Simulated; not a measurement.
# Cl6CoReSr2, revPBE: a self-consistent calculation at fixed positions

Program: an electronic-structure code (development build), plane waves with its own PAW datasets. The cell is a known structure type with other elements put in, at an estimated volume. It was generated, and needn't be a real material.

## Input

Lengths are in Å, energies in eV and positions fractional. Keys for the starting density, mixing and convergence are left out.

```yaml
crystal:
  lattice:
    - [0.0, 6.785391, 0.0]
    - [6.785391, 0.0, 0.0]
    - [3.392696, 3.392696, -4.849339]
  atoms:
    - { symbol: Cl, position: [0.2282, 0.2897, 0.0] }
    - { symbol: Cl, position: [0.2897, 0.7718, 0.0] }
    - { symbol: Cl, position: [0.7718, 0.7103, 0.0] }
    - { symbol: Cl, position: [0.7103, 0.2282, 0.0] }
    - { symbol: Co, position: [0.0, 0.0, 0.0] }
    - { symbol: Re, position: [0.5, 0.5, 0.0] }
    - { symbol: Sr, position: [0.75, 0.25, 0.5] }
    - { symbol: Sr, position: [0.25, 0.75, 0.5] }
    - { symbol: Cl, position: [0.2575, 0.2575, 0.485] }
    - { symbol: Cl, position: [0.7425, 0.7425, 0.515] }
kpoints:
  mp_grid: { grid: [3, 3, 4], shift: [0.0, 0.0, 0.0] }
magnetization:
  spin_polarized: false
scf:
  occupations: { method: cold, width: 0.027 }
  lower_state_search: "off"
hamiltonian:
  pseudopotentials: { kind: paw }
  xc: revpbe
basis:
  ecutwfc: 420
```

## Result

- Free energy: -29605.5237 eV per cell, -2960.5524 eV per atom (its zero depends on the PAW datasets)
- Energy extrapolated to zero smearing: -29605.5226 eV per cell
- Valence electrons: 94
- k-points at the start of the run: 19
- Spin: not polarised

Electrons near each atom are the smooth valence density's integral over a sphere (radii in Å: Cl 1.28, Co 1.39, Re 1.40, Sr 1.40). The spheres may overlap, only waves up to 11 Å⁻¹ are summed, and the values aren't ionic charges.

| Atom | Electrons |
|---|---|
| Cl 1 | 6.38 |
| Cl 2 | 6.38 |
| Cl 3 | 6.38 |
| Cl 4 | 6.38 |
| Co 5 | 16.35 |
| Re 6 | 14.14 |
| Sr 7 | 7.89 |
| Sr 8 | 7.89 |
| Cl 9 | 6.37 |
| Cl 10 | 6.37 |

Long-wave Fourier components of the smooth valence density, as its integral over the cell times exp(-iG·r), in electrons:

| h k l | d, Å | Re | Im |
|---|---|---|---|
| 0 1 1 | 5.560 | 1.17 | 0.00 |
| 1 0 1 | 5.560 | 1.17 | 0.00 |
| 0 1 0 | 5.560 | 1.17 | 0.00 |
| 1 0 0 | 5.560 | 1.17 | 0.00 |
| 0 0 1 | 4.849 | 24.0 | 0.00 |
| 1 1 1 | 4.798 | 23.1 | 0.00 |
| 1 -1 0 | 4.798 | 23.1 | 0.00 |
| 1 1 2 | 3.411 | 24.4 | 0.00 |
| 1 1 0 | 3.411 | 24.4 | 0.00 |
| 1 -1 1 | 3.411 | 24.4 | 0.00 |
| 1 -1 -1 | 3.411 | 24.4 | 0.00 |
| 0 2 1 | 3.393 | 26.3 | 0.00 |
| 2 0 1 | 3.393 | 26.3 | 0.00 |
| 0 1 2 | 2.919 | 4.58 | 0.00 |

This state isn't known to be the ground state.
